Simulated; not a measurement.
# TeSi2Co6, r2SCAN: a self-consistent calculation at fixed positions

Program: an electronic-structure code (development build), plane waves with its own PAW datasets. The cell is a known structure type with other elements put in, then strained and with its atoms displaced. It was generated, and needn't be a real material.

## Input

Lengths are in Å, energies in eV and positions fractional. Keys for the starting density, mixing and convergence are left out.

```yaml
crystal:
  lattice:
    - [6.575212, 0.093196, 0.070312]
    - [-3.206896, 5.772917, -0.021333]
    - [0.033342, 0.007569, 3.180945]
  atoms:
    - { symbol: Te, position: [0.018731, 0.999683, 0.4893] }
    - { symbol: Si, position: [0.337856, 0.668765, 0.010203] }
    - { symbol: Si, position: [0.688283, 0.360373, 0.947608] }
    - { symbol: Co, position: [0.629339, 0.013658, 0.468278] }
    - { symbol: Co, position: [0.437406, 0.414138, 0.449375] }
    - { symbol: Co, position: [0.97328, 0.607979, 0.48956] }
    - { symbol: Co, position: [0.255429, 0.022966, 0.954348] }
    - { symbol: Co, position: [0.759751, 0.754615, 0.014432] }
    - { symbol: Co, position: [0.037657, 0.266386, 0.995954] }
kpoints:
  mp_grid: { grid: [3, 3, 6], shift: [0.5, 0.0, 0.0] }
magnetization:
  spin_polarized: false
scf:
  occupations: { method: fermi_dirac }
  lower_state_search: "off"
hamiltonian:
  pseudopotentials: { kind: paw }
  xc: r2scan
basis:
  ecutwfc: 500
```

## Result

- Free energy: -39056.8537 eV per cell, -4339.6504 eV per atom (its zero depends on the PAW datasets)
- Energy extrapolated to zero smearing: -39056.6158 eV per cell
- Valence electrons: 126
- k-points at the start of the run: 28
- Spin: not polarised

Electrons near each atom are the smooth valence density's integral over a sphere (radii in Å: Te 1.40, Si 1.40, Co 1.39). The spheres may overlap, only waves up to 11 Å⁻¹ are summed, and the values aren't ionic charges.

| Atom | Electrons |
|---|---|
| Te 1 | 15.15 |
| Si 2 | 3.22 |
| Si 3 | 3.51 |
| Co 4 | 16.44 |
| Co 5 | 16.63 |
| Co 6 | 16.76 |
| Co 7 | 17.34 |
| Co 8 | 17.19 |
| Co 9 | 17.01 |

Long-wave Fourier components of the smooth valence density, as its integral over the cell times exp(-iG·r), in electrons:

| h k l | d, Å | Re | Im |
|---|---|---|---|
| 0 1 0 | 5.818 | 14.6 | -1.42 |
| 1 0 0 | 5.792 | 16.7 | 2.90 |
| 1 -1 0 | 5.655 | 23.4 | -5.77 |
| 1 1 0 | 3.382 | -19.2 | 1.38 |
| 1 -2 0 | 3.300 | -17.5 | 2.89 |
| 2 -1 0 | 3.286 | -14.1 | -5.77 |
| 0 0 1 | 3.180 | -6.95 | -5.01 |
| 0 2 0 | 2.909 | 16.6 | -3.41 |
| 2 0 0 | 2.896 | 13.8 | -4.78 |
| 2 -2 0 | 2.828 | 7.68 | -5.93 |
| 1 0 1 | 2.812 | 14.4 | -3.81 |
| 0 1 1 | 2.796 | 9.04 | 1.86 |
| 1 -1 1 | 2.791 | 15.0 | 1.14 |
| 0 1 -1 | 2.786 | 8.01 | -6.36 |

This state isn't known to be the ground state.
